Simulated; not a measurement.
# Br6Y2, RPBE: a self-consistent calculation at fixed positions

Program: an electronic-structure code (development build), plane waves with its own PAW datasets. The cell is a known structure type with other elements put in, then strained and with its atoms displaced. It was generated, and needn't be a real material.

## Input

Lengths are in Å, energies in eV and positions fractional. Keys for the starting density, mixing and convergence are left out.

```yaml
crystal:
  lattice:
    - [6.826038, 0.019268, 0.016734]
    - [-3.396332, 5.955499, 0.048099]
    - [-3.391899, 2.039361, 6.349879]
  atoms:
    - { symbol: Br, position: [0.115345, 0.623164, 0.281053] }
    - { symbol: Br, position: [0.414875, 0.243704, 0.281974] }
    - { symbol: Br, position: [0.795462, 0.940561, 0.263286] }
    - { symbol: Br, position: [0.919584, 0.42648, 0.755083] }
    - { symbol: Br, position: [0.591237, 0.750835, 0.745744] }
    - { symbol: Br, position: [0.223742, 0.045426, 0.765127] }
    - { symbol: "Y", position: [0.181601, 0.858741, 0.497656] }
    - { symbol: "Y", position: [0.848201, 0.161976, 0.521899] }
kpoints:
  mp_grid: { grid: [3, 3, 3], shift: [0.5, 0.5, 0.0] }
magnetization:
  spin_polarized: false
scf:
  occupations: { method: methfessel_paxton, width: 0.1369 }
  lower_state_search: "off"
hamiltonian:
  pseudopotentials: { kind: paw }
  xc: rpbe
basis:
  ecutwfc: 420
```

## Result

- Free energy: -24461.8617 eV per cell, -3057.7327 eV per atom (its zero depends on the PAW datasets)
- Energy extrapolated to zero smearing: -24461.8617 eV per cell
- Valence electrons: 64
- k-points at the start of the run: 14
- Spin: not polarised

Electrons near each atom are the smooth valence density's integral over a sphere (radii in Å: Br 1.40, Y 1.40). The spheres may overlap, only waves up to 11 Å⁻¹ are summed, and the values aren't ionic charges.

| Atom | Electrons |
|---|---|
| Br 1 | 6.20 |
| Br 2 | 6.22 |
| Br 3 | 6.20 |
| Br 4 | 6.14 |
| Br 5 | 6.17 |
| Br 6 | 6.21 |
| Y 7 | 9.08 |
| Y 8 | 8.84 |

Long-wave Fourier components of the smooth valence density, as the integral over the cell of the density times exp(-iG·r), in electrons:

| h k l | d, Å | Re | Im |
|---|---|---|---|
| 0 0 1 | 6.338 | -19.8 | 1.35 |
| 1 0 0 | 5.691 | 10.4 | -1.77 |
| 0 1 0 | 5.660 | 11.5 | 1.30 |
| 1 -1 -1 | 5.652 | 8.49 | 1.09 |
| 0 1 1 | 5.096 | -8.57 | -0.29 |
| 1 -1 0 | 5.008 | -6.21 | -1.09 |
| 1 0 -1 | 5.006 | -5.14 | 0.43 |
| 1 0 1 | 3.736 | -7.91 | 1.52 |
| 1 -1 -2 | 3.714 | -9.12 | 0.35 |
| 0 1 -1 | 3.683 | -7.01 | 0.62 |
| 1 1 0 | 3.444 | 4.81 | -1.22 |
| 1 -2 -1 | 3.428 | -1.25 | -0.19 |
| 2 -1 -1 | 3.413 | 0.69 | -0.61 |
| 0 1 2 | 3.235 | 4.42 | -2.00 |

This state isn't known to be the ground state.
